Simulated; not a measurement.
# Ir6Zr2B8, r2SCAN: a self-consistent calculation at fixed positions

Program: an electronic-structure code (development build), plane waves with its own PAW datasets. The cell is a known structure type with other elements put in, at an estimated volume. It was generated, and needn't be a real material.

## Input

Lengths are in Å, energies in eV and positions fractional. Keys for the starting density, mixing and convergence are left out.

```yaml
crystal:
  lattice:
    - [7.472901, 0.0, 0.0]
    - [-3.736451, 6.471722, 0.0]
    - [0.0, 0.0, 3.452306]
  atoms:
    - { symbol: Ir, position: [0.0734, 0.3285, 0.25] }
    - { symbol: Ir, position: [0.7449, 0.0734, 0.75] }
    - { symbol: Ir, position: [0.6715, 0.7449, 0.25] }
    - { symbol: Ir, position: [0.9266, 0.6715, 0.75] }
    - { symbol: Ir, position: [0.2551, 0.9266, 0.25] }
    - { symbol: Ir, position: [0.3285, 0.2551, 0.75] }
    - { symbol: Zr, position: [0.3333, 0.6667, 0.75] }
    - { symbol: Zr, position: [0.6666, 0.3333, 0.25] }
    - { symbol: B, position: [0.0, 0.0, 0.0] }
    - { symbol: B, position: [0.0, 0.0, 0.5] }
    - { symbol: B, position: [0.395, 0.439, 0.25] }
    - { symbol: B, position: [0.956, 0.395, 0.75] }
    - { symbol: B, position: [0.561, 0.956, 0.25] }
    - { symbol: B, position: [0.605, 0.561, 0.75] }
    - { symbol: B, position: [0.044, 0.605, 0.25] }
    - { symbol: B, position: [0.439, 0.044, 0.75] }
kpoints:
  mp_grid: { grid: [3, 3, 5], shift: [0.0, 0.0, 0.0] }
magnetization:
  spin_polarized: false
scf:
  occupations: { method: fermi_dirac }
  lower_state_search: "off"
hamiltonian:
  pseudopotentials: { kind: paw }
  xc: r2scan
basis:
  ecutwfc: 500
```

## Result

- Free energy: -81343.4325 eV per cell, -5083.9645 eV per atom (its zero depends on the PAW datasets)
- Energy extrapolated to zero smearing: -81343.3638 eV per cell
- Valence electrons: 150
- k-points at the start of the run: 15
- Spin: not polarised

Electrons near each atom are the smooth valence density's integral over a sphere (radii in Å: Ir 1.40, Zr 1.40, B 1.15). The spheres may overlap, only waves up to 11 Å⁻¹ are summed, and the values aren't ionic charges.

| Atom | Electrons |
|---|---|
| Ir 1 | 16.65 |
| Ir 2 | 16.65 |
| Ir 3 | 16.64 |
| Ir 4 | 16.65 |
| Ir 5 | 16.65 |
| Ir 6 | 16.64 |
| Zr 7 | 10.30 |
| Zr 8 | 10.30 |
| B 9 | 3.23 |
| B 10 | 3.23 |
| B 11 | 3.39 |
| B 12 | 3.39 |
| B 13 | 3.39 |
| B 14 | 3.39 |
| B 15 | 3.39 |
| B 16 | 3.39 |

Long-wave Fourier components of the smooth valence density, as its integral over the cell times exp(-iG·r), in electrons:

| h k l | d, Å | Re | Im |
|---|---|---|---|
| 1 -1 0 | 6.472 | 2.82 | 0.00 |
| 0 1 0 | 6.472 | 2.83 | 0.00 |
| 1 0 0 | 6.472 | 2.82 | 0.00 |
| 1 -2 0 | 3.736 | -15.7 | 0.00 |
| 2 -1 0 | 3.736 | -15.7 | 0.01 |
| 1 1 0 | 3.736 | -15.7 | 0.00 |
| 2 -2 0 | 3.236 | -18.0 | 0.00 |
| 0 2 0 | 3.236 | -18.0 | 0.00 |
| 2 0 0 | 3.236 | -18.0 | 0.00 |
| 1 -1 1 | 3.046 | 2.52 | 0.00 |
| 1 -1 -1 | 3.046 | -2.52 | 0.00 |
| 0 1 1 | 3.046 | 2.52 | 0.00 |
| 0 1 -1 | 3.046 | -2.52 | 0.00 |
| 1 0 1 | 3.046 | -2.52 | 0.00 |

This state isn't known to be the ground state.
